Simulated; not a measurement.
# LuO6RuBa2, a composed functional +U: a self-consistent calculation at fixed positions

Program: an electronic-structure code (development build), plane waves with its own PAW datasets. The cell is strained, with displaced atoms. It was generated, and needn't be a real material.

## Input

Lengths are in Å, energies in eV and positions fractional. Keys for the starting density, mixing and convergence are left out.

```yaml
crystal:
  lattice:
    - [-0.332808, 4.083277, 4.090494]
    - [4.058503, -0.295098, 4.052784]
    - [4.056338, 4.043401, -0.292932]
  atoms:
    - { symbol: Lu, position: [0.004487, 0.972669, 0.010613] }
    - { symbol: O, position: [0.719814, 0.29273, 0.269285] }
    - { symbol: O, position: [0.24296, 0.743023, 0.281872] }
    - { symbol: O, position: [0.274571, 0.754521, 0.76516] }
    - { symbol: O, position: [0.759203, 0.256744, 0.723179] }
    - { symbol: O, position: [0.268303, 0.285479, 0.732965] }
    - { symbol: O, position: [0.73457, 0.747833, 0.250009] }
    - { symbol: Ru, position: [0.507018, 0.508305, 0.517743] }
    - { symbol: Ba, position: [0.241006, 0.232728, 0.265689] }
    - { symbol: Ba, position: [0.759094, 0.736831, 0.753876] }
kpoints:
  mp_grid: { grid: [4, 4, 4], shift: [0.5, 0.5, 0.0] }
magnetization:
  spin_polarized: false
scf:
  occupations: { method: fermi_dirac }
  lower_state_search: "off"
hamiltonian:
  pseudopotentials: { kind: paw }
  xc: { exchange: rpbe, correlation: pbe }
  hubbard:
    projectors: all-electron-ortho-atomic
    sites:
      - { species: Lu, l: f, u_eff: 3.63 }
      - { species: O, l: p, u_eff: 4.3 }
basis:
  ecutwfc: 420
```

## Result

- Free energy: -35961.9530 eV per cell, -3596.1953 eV per atom (its zero depends on the PAW datasets)
- Energy extrapolated to zero smearing: -35961.8022 eV per cell
- Valence electrons: 97
- k-points at the start of the run: 32
- Spin: not polarised

Electrons near each atom are the smooth valence density's integral over a sphere (radii in Å: Lu 1.40, O 0.95, Ru 1.40, Ba 1.40). The spheres may overlap, only waves up to 11 Å⁻¹ are summed, and the values aren't ionic charges.

| Atom | Electrons |
|---|---|
| Lu 1 | 23.25 |
| O 2 | 5.69 |
| O 3 | 5.72 |
| O 4 | 5.77 |
| O 5 | 5.72 |
| O 6 | 5.69 |
| O 7 | 5.76 |
| Ru 8 | 15.47 |
| Ba 9 | 7.37 |
| Ba 10 | 7.38 |

Eigenvalues of the Hubbard occupation matrices (for one spin):

- Lu 1 4f: 1.00 1.00 1.00 1.00 1.00 1.00 1.00
- O 2 2p: 0.77 0.89 0.89
- O 3 2p: 0.80 0.89 0.89
- O 4 2p: 0.81 0.88 0.88
- O 5 2p: 0.78 0.88 0.89
- O 6 2p: 0.79 0.88 0.88
- O 7 2p: 0.80 0.87 0.89

Long-wave Fourier components of the smooth valence density, as its integral over the cell times exp(-iG·r), in electrons:

| h k l | d, Å | Re | Im |
|---|---|---|---|
| 1 0 0 | 5.019 | 6.63 | -0.10 |
| 0 1 0 | 4.961 | 5.17 | 4.68 |
| 0 0 1 | 4.957 | 5.17 | 0.02 |
| 1 1 1 | 4.516 | 5.79 | 4.08 |
| 0 1 1 | 4.203 | 31.5 | 1.79 |
| 1 1 0 | 4.202 | 31.5 | 0.41 |
| 1 0 1 | 4.194 | 31.1 | -3.27 |
| 1 0 -1 | 3.101 | 25.1 | 1.29 |
| 1 -1 0 | 3.100 | 25.1 | -4.63 |
| 0 1 -1 | 3.070 | 24.7 | 6.75 |
| 2 1 1 | 2.876 | 22.8 | -2.28 |
| 1 2 1 | 2.857 | 23.3 | 7.19 |
| 1 1 2 | 2.853 | 23.3 | 0.48 |
| 1 -1 -1 | 2.639 | 10.8 | -2.37 |

This state isn't known to be the ground state.
